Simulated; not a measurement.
# CeSb, PBE: a self-consistent calculation at fixed positions

Program: an electronic-structure code (development build), plane waves with its own PAW datasets. The cell is a known structure type with other elements put in, then strained and with its atoms displaced. It was generated, and needn't be a real material.

## Input

Lengths are in Å, energies in eV and positions fractional. Keys for the starting density, mixing and convergence are left out.

```yaml
crystal:
  lattice:
    - [0.089684, 3.125445, 3.280975]
    - [3.282436, 0.057893, 3.312766]
    - [3.370527, 3.245326, -0.030197]
  atoms:
    - { symbol: Ce, position: [0.940002, 0.986783, 0.015456] }
    - { symbol: Sb, position: [0.551454, 0.475613, 0.474068] }
kpoints:
  mp_grid: { grid: [5, 5, 5], shift: [0.5, 0.5, 0.0] }
magnetization:
  spin_polarized: false
scf:
  occupations: { method: fermi_dirac, width: 0.0725 }
  lower_state_search: "off"
hamiltonian:
  pseudopotentials: { kind: paw }
  xc: pbe
basis:
  ecutwfc: 420
```

## Result

- Free energy: -13061.7965 eV per cell, -6530.8982 eV per atom (its zero depends on the PAW datasets)
- Energy extrapolated to zero smearing: -13061.7030 eV per cell
- Valence electrons: 27
- k-points at the start of the run: 63
- Spin: not polarised

Electrons near each atom are the smooth valence density's integral over a sphere (radii in Å: Ce 1.40, Sb 1.40). The spheres may overlap, only waves up to 11 Å⁻¹ are summed, and the values aren't ionic charges.

| Atom | Electrons |
|---|---|
| Ce 1 | 9.29 |
| Sb 2 | 13.27 |

Long-wave Fourier components of the smooth valence density, as its integral over the cell times exp(-iG·r), in electrons:

| h k l | d, Å | Re | Im |
|---|---|---|---|
| 0 0 1 | 3.844 | -4.19 | -2.36 |
| 1 1 1 | 3.796 | -4.72 | 2.33 |
| 0 1 0 | 3.703 | -4.21 | -1.09 |
| 1 0 0 | 3.655 | -4.21 | 5.56 |
| 1 1 0 | 3.312 | 14.2 | 0.70 |
| 0 1 1 | 3.278 | 14.3 | 2.91 |
| 1 0 1 | 3.152 | 13.8 | -0.14 |
| 1 1 2 | 2.338 | 9.44 | 1.77 |
| 1 2 1 | 2.331 | 9.27 | 2.17 |
| 1 0 -1 | 2.328 | 8.51 | -2.02 |
| 0 1 -1 | 2.305 | 9.35 | 0.41 |
| 2 1 1 | 2.262 | 8.15 | -0.52 |
| 1 -1 0 | 2.212 | 8.01 | -2.34 |
| 1 1 -1 | 2.007 | -4.09 | 2.75 |

This state isn't known to be the ground state.
